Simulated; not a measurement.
# Ce4Sb4Au4, r2SCAN: a self-consistent calculation at fixed positions

Program: an electronic-structure code (development build), plane waves with its own PAW datasets. The cell is strained, with displaced atoms. It was generated, and needn't be a real material.

## Input

Lengths are in Å, energies in eV and positions fractional. Keys for the starting density, mixing and convergence are left out.

```yaml
crystal:
  lattice:
    - [4.741025, 0.025342, -0.016635]
    - [-2.348561, 4.064378, 0.012039]
    - [-0.059972, 0.015494, 17.012778]
  atoms:
    - { symbol: Ce, position: [0.020811, 0.989041, 0.990918] }
    - { symbol: Ce, position: [0.990118, 0.987264, 0.503018] }
    - { symbol: Sb, position: [0.3205, 0.663762, 0.120796] }
    - { symbol: Sb, position: [0.670904, 0.330822, 0.612252] }
    - { symbol: Sb, position: [0.279558, 0.624213, 0.380201] }
    - { symbol: Sb, position: [0.66572, 0.330675, 0.881299] }
    - { symbol: Au, position: [0.682552, 0.318417, 0.163186] }
    - { symbol: Au, position: [0.336083, 0.657444, 0.657215] }
    - { symbol: Au, position: [0.679168, 0.343636, 0.343601] }
    - { symbol: Au, position: [0.320562, 0.662724, 0.832858] }
    - { symbol: Ce, position: [0.017089, 0.009859, 0.246703] }
    - { symbol: Ce, position: [0.011367, 0.990026, 0.747408] }
kpoints:
  mp_grid: { grid: [5, 5, 1], shift: [0.0, 0.5, 0.0] }
magnetization:
  spin_polarized: false
scf:
  occupations: { method: gaussian, width: 0.0862 }
  lower_state_search: standard
hamiltonian:
  pseudopotentials: { kind: paw }
  xc: r2scan
basis:
  ecutwfc: 500
```

## Result

- Free energy: -105018.9825 eV per cell, -8751.5819 eV per atom (its zero depends on the PAW datasets)
- Energy extrapolated to zero smearing: -105018.8893 eV per cell
- Valence electrons: 184
- k-points at the start of the run: 13
- Spin: not polarised

Electrons near each atom are the smooth valence density's integral over a sphere (radii in Å: Ce 1.40, Sb 1.40, Au 1.40). The spheres may overlap, only waves up to 11 Å⁻¹ are summed, and the values aren't ionic charges.

| Atom | Electrons |
|---|---|
| Ce 1 | 9.20 |
| Ce 2 | 9.21 |
| Sb 3 | 13.19 |
| Sb 4 | 13.20 |
| Sb 5 | 13.23 |
| Sb 6 | 13.20 |
| Au 7 | 17.96 |
| Au 8 | 17.93 |
| Au 9 | 17.96 |
| Au 10 | 17.94 |
| Ce 11 | 9.26 |
| Ce 12 | 9.26 |

Long-wave Fourier components of the smooth valence density, as its integral over the cell times exp(-iG·r), in electrons:

| h k l | d, Å | Re | Im |
|---|---|---|---|
| 0 0 1 | 17.012 | -2.09 | 0.50 |
| 0 0 2 | 8.506 | -26.3 | -0.22 |
| 0 0 3 | 5.671 | -2.24 | 1.88 |
| 0 0 4 | 4.253 | -52.2 | 0.09 |
| 1 0 0 | 4.118 | -16.5 | -2.57 |
| 1 -1 0 | 4.079 | -28.2 | -1.37 |
| 0 1 0 | 4.077 | -26.9 | -1.82 |
| 1 0 -1 | 4.007 | -17.4 | 2.21 |
| 1 0 1 | 3.997 | 16.0 | -4.37 |
| 1 -1 -1 | 3.973 | 14.4 | -4.39 |
| 0 1 1 | 3.966 | -14.6 | 2.01 |
| 0 1 -1 | 3.963 | 22.0 | -0.61 |
| 1 -1 1 | 3.961 | -16.3 | 2.39 |
| 1 0 -2 | 3.714 | 8.46 | -1.13 |

This state isn't known to be the ground state.
